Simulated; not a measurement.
# Cl4Bi2Ag2S2, a composed functional: a self-consistent calculation at fixed positions

Program: an electronic-structure code (development build), plane waves with its own PAW datasets. The cell matches entry 1509234 of the Crystallography Open Database, at 0.964 times its volume per atom.

## Input

Lengths are in Å, energies in eV and positions fractional. Keys for the starting density, mixing and convergence are left out.

```yaml
crystal:
  lattice:
    - [1.9613629, 6.77265375, 0.0]
    - [1.9613629, -6.77265375, 0.0]
    - [0.0, 0.0, -8.71672938]
  atoms:
    - { symbol: Cl, position: [0.34378, 0.65622, 0.43785] }
    - { symbol: Cl, position: [0.65622, 0.34378, 0.93785] }
    - { symbol: Cl, position: [0.65622, 0.34378, 0.56215] }
    - { symbol: Cl, position: [0.34378, 0.65622, 0.06215] }
    - { symbol: Bi, position: [0.29152, 0.70848, 0.75] }
    - { symbol: Bi, position: [0.70848, 0.29152, 0.25] }
    - { symbol: Ag, position: [0.0, 0.0, 0.5] }
    - { symbol: Ag, position: [0.0, 0.0, 0.0] }
    - { symbol: S, position: [0.91903, 0.08097, 0.75] }
    - { symbol: S, position: [0.08097, 0.91903, 0.25] }
kpoints:
  mp_grid: { grid: [5, 5, 2], shift: [0.0, 0.0, 0.5] }
magnetization:
  spin_polarized: false
scf:
  occupations: { method: fermi_dirac }
  lower_state_search: "off"
hamiltonian:
  pseudopotentials: { kind: paw }
  xc: { exchange: r2scan, correlation: pbesol }
basis:
  ecutwfc: 500
```

## Result

- Free energy: -46247.8708 eV per cell, -4624.7871 eV per atom (its zero depends on the PAW datasets)
- Energy extrapolated to zero smearing: -46247.8708 eV per cell
- Valence electrons: 108
- k-points at the start of the run: 9
- Spin: not polarised

Electrons near each atom are the smooth valence density's integral over a sphere (radii in Å: Cl 1.28, Bi 1.40, Ag 1.40, S 1.32). The spheres may overlap, only waves up to 11 Å⁻¹ are summed, and the values aren't ionic charges.

| Atom | Electrons |
|---|---|
| Cl 1 | 6.24 |
| Cl 2 | 6.24 |
| Cl 3 | 6.24 |
| Cl 4 | 6.24 |
| Bi 5 | 12.55 |
| Bi 6 | 12.55 |
| Ag 7 | 18.01 |
| Ag 8 | 18.01 |
| S 9 | 5.48 |
| S 10 | 5.48 |

Long-wave Fourier components of the smooth valence density, as its integral over the cell times exp(-iG·r), in electrons:

| h k l | d, Å | Re | Im |
|---|---|---|---|
| 1 -1 0 | 6.773 | 8.60 | 0.00 |
| 1 -1 1 | 5.348 | -11.5 | 0.00 |
| 1 -1 -1 | 5.348 | 11.5 | 0.00 |
| 0 0 2 | 4.358 | 16.2 | 0.00 |
| 0 1 0 | 3.768 | 20.3 | 0.00 |
| 1 0 0 | 3.768 | 20.3 | 0.00 |
| 1 -1 2 | 3.665 | 36.3 | 0.00 |
| 1 -1 -2 | 3.665 | 36.3 | 0.00 |
| 0 1 1 | 3.459 | -8.69 | 0.00 |
| 0 1 -1 | 3.459 | 8.69 | 0.00 |
| 1 0 1 | 3.459 | 8.69 | 0.00 |
| 1 0 -1 | 3.459 | -8.69 | 0.00 |
| 2 -2 0 | 3.386 | 21.7 | 0.00 |
| 2 -2 1 | 3.156 | 5.04 | 0.00 |

This state isn't known to be the ground state.
